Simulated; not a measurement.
# Cu4O8H4, PBE +U: a self-consistent calculation at fixed positions

Program: an electronic-structure code (development build), plane waves with its own PAW datasets. The cell is a known structure type with other elements put in, at an estimated volume. It was generated, and needn't be a real material.

## Input

Lengths are in Å, energies in eV and positions fractional. Keys for the starting density, mixing and convergence are left out.

```yaml
crystal:
  lattice:
    - [9.52427923, 0.0, 0.0]
    - [0.0, 2.89229471, 0.0]
    - [0.0, 0.0, 4.39418257]
  atoms:
    - { symbol: Cu, position: [0.35544, 0.25, 0.5517] }
    - { symbol: Cu, position: [0.14456, 0.75, 0.0517] }
    - { symbol: Cu, position: [0.85544, 0.25, 0.9483] }
    - { symbol: Cu, position: [0.64456, 0.75, 0.4483] }
    - { symbol: O, position: [0.1953, 0.25, 0.3014] }
    - { symbol: O, position: [0.3047, 0.75, 0.8014] }
    - { symbol: O, position: [0.6953, 0.25, 0.1986] }
    - { symbol: O, position: [0.8047, 0.75, 0.6986] }
    - { symbol: O, position: [0.4447, 0.75, 0.303] }
    - { symbol: O, position: [0.0553, 0.25, 0.803] }
    - { symbol: O, position: [0.9447, 0.75, 0.197] }
    - { symbol: O, position: [0.5553, 0.25, 0.697] }
    - { symbol: H, position: [0.423222, 0.75, 0.093367] }
    - { symbol: H, position: [0.076778, 0.25, 0.593367] }
    - { symbol: H, position: [0.923222, 0.75, 0.406633] }
    - { symbol: H, position: [0.576778, 0.25, 0.906633] }
kpoints:
  mp_grid: { grid: [2, 6, 4], shift: [0.5, 0.5, 0.0] }
magnetization:
  spin_polarized: true
scf:
  occupations: { method: fermi_dirac }
hamiltonian:
  pseudopotentials: { kind: paw }
  xc: pbe
  hubbard:
    projectors: all-electron-ortho-atomic
    sites: [{ species: Cu, l: d, u_eff: 4.02 }]
basis:
  ecutwfc: 420
```

## Result

- Free energy: -31087.0792 eV per cell, -1942.9424 eV per atom (its zero depends on the PAW datasets)
- Energy extrapolated to zero smearing: -31087.0532 eV per cell
- Valence electrons: 128
- k-points at the start of the run: 24 (the crystal's symmetry wasn't imposed)
- Spin: collinear
- Total spin moment of the cell: about 0.0 μB

Electrons near each atom are the smooth valence density's integral over a sphere (radii in Å: Cu 1.40, O 0.95, H 0.66). The spheres may overlap, only waves up to 11 Å⁻¹ are summed, and the values aren't ionic charges. The spin moments are the program's own, from other spheres that don't overlap.

| Atom | Electrons | Spin moment, μB |
|---|---|---|
| Cu 1 | 19.69 | 0.80 |
| Cu 2 | 19.69 | -0.80 |
| Cu 3 | 19.69 | 0.80 |
| Cu 4 | 19.69 | -0.80 |
| O 5 | 5.67 | -0.15 |
| O 6 | 5.67 | 0.15 |
| O 7 | 5.67 | -0.15 |
| O 8 | 5.67 | 0.15 |
| O 9 | 5.90 | 0.04 |
| O 10 | 5.90 | -0.04 |
| O 11 | 5.90 | 0.04 |
| O 12 | 5.90 | -0.04 |
| H 13 | 1.13 | 0.00 |
| H 14 | 1.13 | 0.00 |
| H 15 | 1.13 | 0.00 |
| H 16 | 1.13 | 0.00 |

Long-wave Fourier components of the smooth valence density, as its integral over the cell times exp(-iG·r), in electrons:

| h k l | d, Å | Re | Im |
|---|---|---|---|
| 2 0 0 | 4.762 | -14.7 | 0.00 |
| 1 0 1 | 3.990 | 39.3 | 0.00 |
| 1 0 -1 | 3.990 | 39.3 | 0.00 |
| 2 0 1 | 3.229 | -17.2 | 0.00 |
| 2 0 -1 | 3.229 | 17.2 | 0.00 |
| 3 0 1 | 2.573 | -39.3 | 0.00 |
| 3 0 -1 | 2.573 | -39.3 | 0.00 |
| 2 1 0 | 2.472 | 29.7 | 0.00 |
| 2 -1 0 | 2.472 | -29.7 | 0.00 |
| 0 1 1 | 2.416 | 17.4 | 0.00 |
| 0 1 -1 | 2.416 | -17.4 | 0.00 |
| 4 0 0 | 2.381 | -40.1 | 0.00 |
| 1 1 1 | 2.342 | 41.1 | 0.00 |
| 1 1 -1 | 2.342 | 41.1 | 0.00 |

This state isn't known to be the ground state.
